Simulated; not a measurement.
# Cs2SbAgCl5, PBE: a self-consistent calculation at fixed positions

Program: an electronic-structure code (development build), plane waves with its own PAW datasets. The cell is a crystal's, with a point defect. It was generated, and needn't be a real material.

## Input

Lengths are in Å, energies in eV and positions fractional. Keys for the starting density, mixing and convergence are left out.

```yaml
crystal:
  lattice:
    - [0.063, 5.216037, 5.234414]
    - [5.559793, -0.025792, 5.323206]
    - [5.508432, 5.253467, 0.02557]
  atoms:
    - { symbol: Cs, position: [0.212914, 0.263845, 0.258569] }
    - { symbol: Cs, position: [0.743473, 0.723451, 0.775512] }
    - { symbol: Sb, position: [0.96452, 0.994431, 0.027668] }
    - { symbol: Ag, position: [0.538641, 0.503739, 0.507995] }
    - { symbol: Cl, position: [0.763976, 0.25826, 0.27039] }
    - { symbol: Cl, position: [0.279975, 0.752048, 0.218595] }
    - { symbol: Cl, position: [0.231186, 0.742852, 0.720039] }
    - { symbol: Cl, position: [0.227457, 0.253775, 0.788232] }
    - { symbol: Cl, position: [0.719208, 0.738572, 0.241291] }
kpoints:
  mp_grid: { grid: [3, 3, 3], shift: [0.0, 0.0, 0.5] }
magnetization:
  spin_polarized: false
scf:
  occupations: { method: gaussian, width: 0.0577 }
  lower_state_search: "off"
hamiltonian:
  pseudopotentials: { kind: paw }
  xc: pbe
total_charge: 1
basis:
  ecutwfc: 420
```

## Result

- Free energy: -30828.4763 eV per cell, -3425.3863 eV per atom (its zero depends on the PAW datasets)
- Energy extrapolated to zero smearing: -30828.4763 eV per cell
- Valence electrons: 86
- k-points at the start of the run: 14
- Spin: not polarised

Electrons near each atom are the smooth valence density's integral over a sphere (radii in Å: Cs 1.40, Sb 1.40, Ag 1.40, Cl 1.28). The spheres may overlap, only waves up to 11 Å⁻¹ are summed, and the values aren't ionic charges.

| Atom | Electrons |
|---|---|
| Cs 1 | 6.66 |
| Cs 2 | 6.67 |
| Sb 3 | 12.61 |
| Ag 4 | 17.99 |
| Cl 5 | 6.14 |
| Cl 6 | 6.10 |
| Cl 7 | 6.15 |
| Cl 8 | 6.13 |
| Cl 9 | 6.29 |

Long-wave Fourier components of the smooth valence density, as its integral over the cell times exp(-iG·r), in electrons:

| h k l | d, Å | Re | Im |
|---|---|---|---|
| 0 1 0 | 6.224 | -7.10 | 6.84 |
| 1 1 1 | 6.182 | -10.2 | -0.24 |
| 0 0 1 | 6.147 | -2.77 | -7.46 |
| 1 0 0 | 6.088 | -3.06 | 0.88 |
| 0 1 1 | 5.502 | 21.6 | -2.08 |
| 1 1 0 | 5.265 | 21.0 | -6.54 |
| 1 0 1 | 5.247 | 32.2 | -3.22 |
| 1 2 1 | 3.845 | 19.6 | -4.18 |
| 1 1 2 | 3.802 | 28.3 | -7.89 |
| 1 -1 0 | 3.793 | 28.0 | 1.53 |
| 1 0 -1 | 3.764 | 18.3 | -0.64 |
| 0 1 -1 | 3.739 | 28.4 | 3.31 |
| 2 1 1 | 3.694 | 25.3 | -3.82 |
| 0 2 1 | 3.311 | -3.14 | 4.30 |

This state isn't known to be the ground state.
